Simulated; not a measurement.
# Sn2Sr2, revPBE with spin-orbit coupling: a self-consistent calculation at fixed positions

Program: an electronic-structure code (development build), plane waves with its own PAW datasets. The cell matches entry 1541229 of the Crystallography Open Database, at 0.989 times its volume per atom.

## Input

Lengths are in Å, energies in eV and positions fractional. Keys for the starting density, mixing and convergence are left out.

```yaml
crystal:
  lattice:
    - [2.52222791, 5.9967662, 0.0]
    - [2.52222791, -5.9967662, 0.0]
    - [0.0, 0.0, -4.4766557]
  atoms:
    - { symbol: Sn, position: [0.423, 0.577, 0.75] }
    - { symbol: Sn, position: [0.577, 0.423, 0.25] }
    - { symbol: Sr, position: [0.137, 0.863, 0.75] }
    - { symbol: Sr, position: [0.863, 0.137, 0.25] }
kpoints:
  mp_grid: { grid: [4, 4, 4], shift: [0.5, 0.5, 0.0] }
magnetization:
  noncollinear: true
  spin_orbit: true
scf:
  occupations: { method: fermi_dirac, width: 0.0267 }
hamiltonian:
  pseudopotentials: { kind: paw_fr }
  xc: revpbe
basis:
  ecutwfc: 420
```

## Result

- Free energy: -19166.7639 eV per cell, -4791.6910 eV per atom (its zero depends on the PAW datasets)
- Energy extrapolated to zero smearing: -19166.7619 eV per cell
- Valence electrons: 48
- k-points at the start of the run: 18
- Spin: spinor wavefunctions, with every site's spin moment under 0.01 μB

Electrons near each atom are the smooth valence density's integral over a sphere (radii in Å: Sn 1.40, Sr 1.40). The spheres may overlap, only waves up to 11 Å⁻¹ are summed, and the values aren't ionic charges.

| Atom | Electrons |
|---|---|
| Sn 1 | 12.33 |
| Sn 2 | 12.33 |
| Sr 3 | 8.03 |
| Sr 4 | 8.03 |

Long-wave Fourier components of the smooth valence density, as its integral over the cell times exp(-iG·r), in electrons:

| h k l | d, Å | Re | Im |
|---|---|---|---|
| 1 -1 0 | 5.997 | 11.3 | 0.00 |
| 0 1 0 | 4.650 | -10.4 | 0.00 |
| 1 0 0 | 4.650 | -10.4 | 0.00 |
| 1 -1 1 | 3.587 | -4.73 | 0.00 |
| 1 -1 -1 | 3.587 | 4.73 | 0.00 |
| 0 1 1 | 3.225 | -15.7 | 0.00 |
| 0 1 -1 | 3.225 | 15.7 | 0.00 |
| 1 0 1 | 3.225 | 15.7 | 0.00 |
| 1 0 -1 | 3.225 | -15.7 | 0.00 |
| 1 -2 0 | 3.133 | -10.2 | 0.00 |
| 2 -1 0 | 3.133 | -10.2 | 0.00 |
| 2 -2 0 | 2.998 | -14.8 | 0.00 |
| 1 -2 1 | 2.567 | 17.8 | 0.00 |
| 1 -2 -1 | 2.567 | -17.8 | 0.00 |

This state isn't known to be the ground state.
